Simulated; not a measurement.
# F6TbTl2SiAs, PBE: a self-consistent calculation at fixed positions

Program: an electronic-structure code (development build), plane waves with its own PAW datasets. The cell is a crystal's, with a point defect. It was generated, and needn't be a real material.

## Input

Lengths are in Å, energies in eV and positions fractional. Keys for the starting density, mixing and convergence are left out.

```yaml
crystal:
  lattice:
    - [0.029616, 4.637694, 4.679008]
    - [4.670866, 0.032545, 4.676079]
    - [4.685709, 4.649608, 0.017702]
  atoms:
    - { symbol: F, position: [0.758891, 0.213167, 0.233549] }
    - { symbol: F, position: [0.232858, 0.770906, 0.253583] }
    - { symbol: F, position: [0.236141, 0.773376, 0.75871] }
    - { symbol: F, position: [0.77028, 0.219059, 0.773816] }
    - { symbol: F, position: [0.232269, 0.237042, 0.765038] }
    - { symbol: F, position: [0.776191, 0.766399, 0.240329] }
    - { symbol: Tb, position: [0.511719, 0.504718, 0.492202] }
    - { symbol: Tl, position: [0.277244, 0.241095, 0.247507] }
    - { symbol: Tl, position: [0.745392, 0.762503, 0.719302] }
    - { symbol: Si, position: [0.995626, 0.027279, 0.991161] }
    - { symbol: As, position: [0.995257, 0.707925, 0.971645] }
kpoints:
  mp_grid: { grid: [4, 4, 4], shift: [0.5, 0.5, 0.0] }
magnetization:
  spin_polarized: false
scf:
  occupations: { method: fermi_dirac }
  lower_state_search: "off"
hamiltonian:
  pseudopotentials: { kind: paw }
  xc: pbe
basis:
  ecutwfc: 420
```

## Result

- Free energy: -43168.0287 eV per cell, -3924.3662 eV per atom (its zero depends on the PAW datasets)
- Energy extrapolated to zero smearing: -43167.5416 eV per cell
- Valence electrons: 106
- k-points at the start of the run: 32
- Spin: not polarised

Electrons near each atom are the smooth valence density's integral over a sphere (radii in Å: F 0.96, Tb 1.40, Tl 1.40, Si 1.40, As 1.40). The spheres may overlap, only waves up to 11 Å⁻¹ are summed, and the values aren't ionic charges.

| Atom | Electrons |
|---|---|
| F 1 | 6.66 |
| F 2 | 6.65 |
| F 3 | 6.96 |
| F 4 | 6.67 |
| F 5 | 6.65 |
| F 6 | 6.85 |
| Tb 7 | 16.78 |
| Tl 8 | 11.20 |
| Tl 9 | 11.24 |
| Si 10 | 3.40 |
| As 11 | 16.37 |

Long-wave Fourier components of the smooth valence density, as its integral over the cell times exp(-iG·r), in electrons:

| h k l | d, Å | Re | Im |
|---|---|---|---|
| 1 1 1 | 5.404 | -11.8 | 12.2 |
| 0 0 1 | 5.376 | 0.64 | 1.38 |
| 1 0 0 | 5.358 | 2.01 | 1.65 |
| 0 1 0 | 5.353 | -9.38 | 12.6 |
| 1 1 0 | 4.669 | 6.87 | 13.1 |
| 0 1 1 | 4.663 | 5.56 | 7.58 |
| 1 0 1 | 4.627 | 22.9 | 2.86 |
| 1 2 1 | 3.304 | 10.8 | -9.19 |
| 1 1 2 | 3.300 | 11.0 | 9.98 |
| 1 0 -1 | 3.294 | 28.6 | -4.75 |
| 2 1 1 | 3.294 | 12.1 | 9.74 |
| 0 1 -1 | 3.279 | 16.4 | 6.44 |
| 1 -1 0 | 3.269 | 15.3 | -10.9 |
| 1 2 2 | 2.821 | -22.0 | -8.33 |

This state isn't known to be the ground state.
